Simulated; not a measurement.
# In, PBE: a self-consistent calculation at fixed positions

Program: an electronic-structure code (development build), plane waves with its own PAW datasets. The cell matches entry 1538014 of the Crystallography Open Database, at 0.966 times its volume per atom.

## Input

Lengths are in Å, energies in eV and positions fractional. Keys for the starting density, mixing and convergence are left out.

```yaml
crystal:
  lattice:
    - [-1.60817673, 1.60817673, 2.44829117]
    - [1.60817673, -1.60817673, 2.44829117]
    - [1.60817673, 1.60817673, -2.44829117]
  atoms:
    - { symbol: In, position: [0.0, 0.0, 0.0] }
kpoints:
  mp_grid: { grid: [7, 7, 8], shift: [0.0, 0.0, 0.5] }
magnetization:
  spin_polarized: true
scf:
  occupations: { method: fermi_dirac, width: 0.0624 }
hamiltonian:
  pseudopotentials: { kind: paw }
  xc: pbe
basis:
  ecutwfc: 420
```

## Result

- Free energy: -5597.8067 eV per cell, -5597.8067 eV per atom (its zero depends on the PAW datasets)
- Energy extrapolated to zero smearing: -5597.8028 eV per cell
- Valence electrons: 13
- k-points at the start of the run: 112
- Spin: collinear, with every site's spin moment under 0.01 μB

Electrons near each atom are the smooth valence density's integral over a sphere (radii in Å: In 1.40). The spheres may overlap, only waves up to 11 Å⁻¹ are summed, and the values aren't ionic charges.

| Atom | Electrons |
|---|---|
| In 1 | 11.40 |

Long-wave Fourier components of the smooth valence density, as its integral over the cell times exp(-iG·r), in electrons:

| h k l | d, Å | Re | Im |
|---|---|---|---|
| 0 1 0 | 2.688 | 6.79 | 0.00 |
| 0 1 -1 | 2.688 | 6.78 | 0.00 |
| 1 0 0 | 2.688 | 6.79 | 0.00 |
| 1 0 -1 | 2.688 | 6.78 | 0.00 |
| 1 1 -1 | 2.448 | 6.15 | 0.00 |
| 0 0 1 | 2.274 | 5.61 | 0.00 |
| 1 -1 0 | 2.274 | 5.61 | 0.00 |
| 0 2 -1 | 1.666 | 3.52 | 0.00 |
| 1 1 0 | 1.666 | 3.52 | 0.00 |
| 1 1 -2 | 1.666 | 3.52 | 0.00 |
| 2 0 -1 | 1.666 | 3.52 | 0.00 |
| 1 -1 1 | 1.608 | 3.29 | 0.00 |
| 1 -1 -1 | 1.608 | 3.29 | 0.00 |
| 1 2 -2 | 1.456 | 2.64 | 0.00 |

This state isn't known to be the ground state.
